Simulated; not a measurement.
# ZnCd2, a composed functional: a self-consistent calculation at fixed positions

Program: an electronic-structure code (development build), plane waves with its own PAW datasets. The cell is a known structure type with other elements put in, at an estimated volume. It was generated, and needn't be a real material.

## Input

Lengths are in Å, energies in eV and positions fractional. Keys for the starting density, mixing and convergence are left out.

```yaml
crystal:
  lattice:
    - [3.666728, 0.0, 0.0]
    - [-1.833364, 3.175481, 0.0]
    - [0.0, 0.0, 5.642447]
  atoms:
    - { symbol: Zn, position: [0.0, 0.0, 0.0] }
    - { symbol: Cd, position: [0.33333, 0.66667, 0.25] }
    - { symbol: Cd, position: [0.66667, 0.33333, 0.75] }
kpoints:
  mp_grid: { grid: [6, 6, 3], shift: [0.0, 0.0, 0.5] }
magnetization:
  spin_polarized: false
scf:
  occupations: { method: fermi_dirac }
  lower_state_search: "off"
hamiltonian:
  pseudopotentials: { kind: paw }
  xc: { exchange: rpbe, correlation: none }
basis:
  ecutwfc: 420
```

## Result

- Free energy: -19668.9000 eV per cell, -6556.3000 eV per atom (its zero depends on the PAW datasets)
- Energy extrapolated to zero smearing: -19668.8711 eV per cell
- Valence electrons: 52
- k-points at the start of the run: 17
- Spin: not polarised

Electrons near each atom are the smooth valence density's integral over a sphere (radii in Å: Zn 1.40, Cd 1.40). The spheres may overlap, only waves up to 11 Å⁻¹ are summed, and the values aren't ionic charges.

| Atom | Electrons |
|---|---|
| Zn 1 | 11.56 |
| Cd 2 | 18.84 |
| Cd 3 | 18.84 |

Long-wave Fourier components of the smooth valence density, as its integral over the cell times exp(-iG·r), in electrons:

| h k l | d, Å | Re | Im |
|---|---|---|---|
| 0 0 1 | 5.642 | 10.6 | 0.00 |
| 1 0 0 | 3.175 | -5.23 | 0.00 |
| 0 1 0 | 3.175 | -5.23 | 0.00 |
| 1 -1 0 | 3.175 | -5.23 | 0.00 |
| 0 0 2 | 2.821 | -17.6 | 0.00 |
| 1 0 1 | 2.767 | -14.0 | 0.00 |
| 1 0 -1 | 2.767 | 30.0 | 0.00 |
| 1 -1 1 | 2.767 | 30.0 | 0.00 |
| 1 -1 -1 | 2.767 | -14.0 | 0.00 |
| 0 1 1 | 2.767 | 30.0 | 0.00 |
| 0 1 -1 | 2.767 | -14.0 | 0.00 |
| 0 1 2 | 2.109 | 16.5 | 0.00 |
| 0 1 -2 | 2.109 | 16.4 | 0.00 |
| 1 0 2 | 2.109 | 16.4 | 0.00 |

This state isn't known to be the ground state.
